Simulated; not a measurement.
# Sr2H2I2, PBE: a self-consistent calculation at fixed positions

Program: an electronic-structure code (development build), plane waves with its own PAW datasets. The cell is strained, with displaced atoms. It was generated, and needn't be a real material.

## Input

Lengths are in Å, energies in eV and positions fractional. Keys for the starting density, mixing and convergence are left out.

```yaml
crystal:
  lattice:
    - [4.376493, -0.007008, -0.066327]
    - [-0.007008, 4.287049, 0.001656]
    - [-0.128223, 0.0032, 8.607336]
  atoms:
    - { symbol: Sr, position: [0.996574, 0.497291, 0.210736] }
    - { symbol: Sr, position: [0.563084, 0.976079, 0.820434] }
    - { symbol: H, position: [0.972668, 0.945682, 0.984514] }
    - { symbol: H, position: [0.388463, 0.486443, 0.999453] }
    - { symbol: I, position: [0.944956, 0.543874, 0.684796] }
    - { symbol: I, position: [0.469595, 0.125917, 0.236566] }
kpoints:
  mp_grid: { grid: [4, 4, 2], shift: [0.5, 0.0, 0.5] }
magnetization:
  spin_polarized: false
scf:
  occupations: { method: fermi_dirac }
  lower_state_search: "off"
hamiltonian:
  pseudopotentials: { kind: paw }
  xc: pbe
basis:
  ecutwfc: 420
```

## Result

- Free energy: -22149.3514 eV per cell, -3691.5586 eV per atom (its zero depends on the PAW datasets)
- Energy extrapolated to zero smearing: -22149.3514 eV per cell
- Valence electrons: 56
- k-points at the start of the run: 16
- Spin: not polarised

Electrons near each atom are the smooth valence density's integral over a sphere (radii in Å: Sr 1.40, H 0.66, I 1.40). The spheres may overlap, only waves up to 11 Å⁻¹ are summed, and the values aren't ionic charges.

| Atom | Electrons |
|---|---|
| Sr 1 | 8.20 |
| Sr 2 | 8.10 |
| H 3 | 0.63 |
| H 4 | 0.61 |
| I 5 | 15.22 |
| I 6 | 15.33 |

Long-wave Fourier components of the smooth valence density, as its integral over the cell times exp(-iG·r), in electrons:

| h k l | d, Å | Re | Im |
|---|---|---|---|
| 0 0 1 | 8.604 | 3.06 | -1.69 |
| 1 0 0 | 4.375 | 0.18 | 4.19 |
| 0 0 2 | 4.302 | -29.4 | -9.47 |
| 0 1 0 | 4.287 | -3.51 | -4.57 |
| 1 0 -1 | 3.948 | 1.91 | -13.3 |
| 1 0 1 | 3.853 | -14.3 | 10.6 |
| 0 1 1 | 3.838 | -6.28 | -9.60 |
| 0 1 -1 | 3.836 | 19.0 | 6.79 |
| 1 0 -2 | 3.115 | 1.31 | 9.02 |
| 1 -1 0 | 3.067 | -21.3 | -11.8 |
| 1 1 0 | 3.057 | -26.8 | 7.05 |
| 0 1 2 | 3.038 | 1.04 | 17.2 |
| 0 1 -2 | 3.036 | 0.55 | -6.83 |
| 1 0 2 | 3.022 | 2.99 | -12.9 |

This state isn't known to be the ground state.
